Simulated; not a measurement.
# Se, PBE: a self-consistent calculation at fixed positions

Program: an electronic-structure code (development build), plane waves with its own PAW datasets. The system is an isolated atom, molecule or cluster in a periodic box.

## Input

Lengths are in Å, energies in eV and positions fractional. Keys for the starting density, mixing and convergence are left out.

```yaml
crystal:
  lattice:
    - [9.984276, 0.0, 0.0]
    - [0.0, 8.39781, 0.0]
    - [0.0, 0.0, 10.332466]
  atoms:
    - { symbol: Se, position: [0.310339, 0.175127, 0.485141] }
kpoints:
  mp_grid: { grid: [1, 1, 1], shift: [0.0, 0.0, 0.0] }
magnetization:
  spin_polarized: false
scf:
  occupations: { method: fermi_dirac }
  lower_state_search: "off"
hamiltonian:
  pseudopotentials: { kind: paw }
  xc: pbe
basis:
  ecutwfc: 420
```

## Result

- Free energy: -5465.9645 eV per cell, -5465.9645 eV per atom (its zero depends on the PAW datasets)
- Energy extrapolated to zero smearing: -5465.7736 eV per cell
- Valence electrons: 16
- k-points at the start of the run: 1
- Spin: not polarised

Electrons near each atom are the smooth valence density's integral over a sphere (radii in Å: Se 1.40). The spheres may overlap, only waves up to 11 Å⁻¹ are summed, and the values aren't ionic charges.

| Atom | Electrons |
|---|---|
| Se 1 | 14.45 |

Long-wave Fourier components of the smooth valence density, as its integral over the cell times exp(-iG·r), in electrons:

| h k l | d, Å | Re | Im |
|---|---|---|---|
| 0 0 1 | 10.332 | -15.3 | -1.43 |
| 1 0 0 | 9.984 | -5.66 | -14.2 |
| 0 1 0 | 8.398 | 6.82 | -13.4 |
| 1 0 1 | 7.180 | 4.15 | 14.1 |
| 1 0 -1 | 7.180 | 6.70 | 13.1 |
| 0 1 1 | 6.517 | -7.73 | 12.2 |
| 0 1 -1 | 6.517 | -5.33 | 13.5 |
| 1 1 0 | 6.427 | -14.4 | -1.32 |
| 1 -1 0 | 6.427 | 9.53 | -10.8 |
| 1 1 1 | 5.457 | 13.7 | 2.56 |
| 1 1 -1 | 5.457 | 13.9 | -0.03 |
| 1 -1 1 | 5.457 | -10.1 | 9.54 |
| 1 -1 -1 | 5.457 | -8.17 | 11.3 |
| 0 0 2 | 5.166 | 13.5 | 2.54 |

This state isn't known to be the ground state.
